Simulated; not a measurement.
# Y2Cr2O8, PBEsol: a self-consistent calculation at fixed positions

Program: an electronic-structure code (development build), plane waves with its own PAW datasets. The cell is a known structure type with other elements put in, at an estimated volume. It was generated, and needn't be a real material.

## Input

Lengths are in Å, energies in eV and positions fractional. Keys for the starting density, mixing and convergence are left out.

```yaml
crystal:
  lattice:
    - [-3.52486116, 3.52486116, 3.11346157]
    - [3.52486116, -3.52486116, 3.11346157]
    - [3.52486116, 3.52486116, -3.11346157]
  atoms:
    - { symbol: "Y", position: [0.875, 0.125, 0.75] }
    - { symbol: "Y", position: [0.125, 0.875, 0.25] }
    - { symbol: Cr, position: [0.625, 0.375, 0.25] }
    - { symbol: Cr, position: [0.375, 0.625, 0.75] }
    - { symbol: O, position: [0.6353, 0.2001, 0.4352] }
    - { symbol: O, position: [0.2001, 0.2649, 0.5648] }
    - { symbol: O, position: [0.2649, 0.2001, 0.0648] }
    - { symbol: O, position: [0.2001, 0.6353, 0.9352] }
    - { symbol: O, position: [0.3647, 0.7999, 0.5648] }
    - { symbol: O, position: [0.7999, 0.3647, 0.0648] }
    - { symbol: O, position: [0.7351, 0.7999, 0.9352] }
    - { symbol: O, position: [0.7999, 0.7351, 0.4352] }
kpoints:
  mp_grid: { grid: [4, 4, 4], shift: [0.5, 0.5, 0.5] }
magnetization:
  spin_polarized: false
scf:
  occupations: { method: fermi_dirac }
  lower_state_search: "off"
hamiltonian:
  pseudopotentials: { kind: paw }
  xc: pbesol
basis:
  ecutwfc: 420
```

## Result

- Free energy: -18786.8723 eV per cell, -1565.5727 eV per atom (its zero depends on the PAW datasets)
- Energy extrapolated to zero smearing: -18786.7078 eV per cell
- Valence electrons: 98
- k-points at the start of the run: 11
- Spin: not polarised

Electrons near each atom are the smooth valence density's integral over a sphere (radii in Å: Y 1.40, Cr 1.40, O 0.95). The spheres may overlap, only waves up to 11 Å⁻¹ are summed, and the values aren't ionic charges.

| Atom | Electrons |
|---|---|
| Y 1 | 9.00 |
| Y 2 | 9.00 |
| Cr 3 | 16.11 |
| Cr 4 | 16.11 |
| O 5 | 5.72 |
| O 6 | 5.72 |
| O 7 | 5.72 |
| O 8 | 5.72 |
| O 9 | 5.72 |
| O 10 | 5.72 |
| O 11 | 5.72 |
| O 12 | 5.72 |

Long-wave Fourier components of the smooth valence density, as its integral over the cell times exp(-iG·r), in electrons:

| h k l | d, Å | Re | Im |
|---|---|---|---|
| 0 1 0 | 4.667 | -6.78 | 0.00 |
| 0 1 -1 | 4.667 | 6.78 | 0.00 |
| 1 0 0 | 4.667 | -6.78 | 0.00 |
| 1 0 -1 | 4.667 | -6.78 | 0.00 |
| 1 -1 1 | 3.525 | -38.5 | 0.00 |
| 1 -1 -1 | 3.525 | 38.5 | 0.00 |
| 0 1 1 | 2.813 | -15.6 | 0.00 |
| 0 1 -2 | 2.813 | 15.6 | 0.00 |
| 1 0 1 | 2.813 | 15.6 | 0.00 |
| 1 0 -2 | 2.813 | 15.6 | 0.00 |
| 1 -2 0 | 2.813 | 15.6 | 0.00 |
| 1 -2 1 | 2.813 | 15.6 | 0.00 |
| 2 -1 0 | 2.813 | 15.6 | 0.00 |
| 2 -1 -1 | 2.813 | -15.6 | 0.00 |

This state isn't known to be the ground state.
